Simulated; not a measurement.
# Cr4S8Cd2I, r2SCAN: a self-consistent calculation at fixed positions

Program: an electronic-structure code (development build), plane waves with its own PAW datasets. The cell is a crystal's, with a point defect. It was generated, and needn't be a real material.

## Input

Lengths are in Å, energies in eV and positions fractional. Keys for the starting density, mixing and convergence are left out.

```yaml
crystal:
  lattice:
    - [-0.020283, 5.375127, 5.285492]
    - [5.286597, 0.004981, 5.260228]
    - [5.280225, 5.34349, 0.011354]
  atoms:
    - { symbol: Cr, position: [0.61282, 0.649708, 0.629463] }
    - { symbol: Cr, position: [0.139884, 0.611962, 0.619832] }
    - { symbol: Cr, position: [0.64957, 0.597984, 0.1406] }
    - { symbol: Cr, position: [0.681831, 0.087828, 0.609399] }
    - { symbol: S, position: [0.395873, 0.381743, 0.382637] }
    - { symbol: S, position: [0.432826, 0.893954, 0.828593] }
    - { symbol: S, position: [0.373369, 0.334316, 0.867396] }
    - { symbol: S, position: [0.862577, 0.391167, 0.888353] }
    - { symbol: S, position: [0.881149, 0.39507, 0.366202] }
    - { symbol: S, position: [0.846796, 0.875309, 0.852465] }
    - { symbol: S, position: [0.377636, 0.842366, 0.407033] }
    - { symbol: S, position: [0.912988, 0.857164, 0.368901] }
    - { symbol: Cd, position: [0.966692, 0.062355, 0.005286] }
    - { symbol: Cd, position: [0.247578, 0.256593, 0.284776] }
    - { symbol: I, position: [0.238768, 0.94789, 0.157688] }
kpoints:
  mp_grid: { grid: [3, 3, 3], shift: [0.0, 0.5, 0.5] }
magnetization:
  spin_polarized: false
scf:
  occupations: { method: fermi_dirac }
  lower_state_search: "off"
hamiltonian:
  pseudopotentials: { kind: paw }
  xc: r2scan
basis:
  ecutwfc: 500
```

## Result

- Free energy: -44832.6921 eV per cell, -2988.8461 eV per atom (its zero depends on the PAW datasets)
- Energy extrapolated to zero smearing: -44832.2888 eV per cell
- Valence electrons: 161
- k-points at the start of the run: 14
- Spin: not polarised

Electrons near each atom are the smooth valence density's integral over a sphere (radii in Å: Cr 1.40, S 1.32, Cd 1.40, I 1.40). The spheres may overlap, only waves up to 11 Å⁻¹ are summed, and the values aren't ionic charges.

| Atom | Electrons |
|---|---|
| Cr 1 | 12.93 |
| Cr 2 | 13.04 |
| Cr 3 | 13.10 |
| Cr 4 | 13.25 |
| S 5 | 5.45 |
| S 6 | 5.60 |
| S 7 | 5.26 |
| S 8 | 5.76 |
| S 9 | 5.41 |
| S 10 | 5.38 |
| S 11 | 5.67 |
| S 12 | 5.60 |
| Cd 13 | 19.44 |
| Cd 14 | 19.06 |
| I 15 | 15.68 |

Long-wave Fourier components of the smooth valence density, as its integral over the cell times exp(-iG·r), in electrons:

| h k l | d, Å | Re | Im |
|---|---|---|---|
| 1 0 0 | 6.156 | 3.19 | -7.00 |
| 1 1 1 | 6.125 | -7.58 | -20.4 |
| 0 1 0 | 6.117 | 12.3 | -0.56 |
| 0 0 1 | 6.107 | 0.60 | -12.5 |
| 1 0 1 | 5.357 | -10.3 | -2.21 |
| 0 1 1 | 5.293 | 4.89 | -11.4 |
| 1 1 0 | 5.267 | 3.12 | -15.0 |
| 1 -1 0 | 3.775 | 25.7 | 3.87 |
| 2 1 1 | 3.769 | 19.5 | -1.30 |
| 1 1 2 | 3.756 | 17.2 | -8.78 |
| 0 1 -1 | 3.743 | 32.4 | -1.33 |
| 1 0 -1 | 3.739 | 39.5 | 4.54 |
| 1 2 1 | 3.729 | 23.9 | -21.7 |
| 2 0 1 | 3.233 | 20.7 | 35.9 |

This state isn't known to be the ground state.
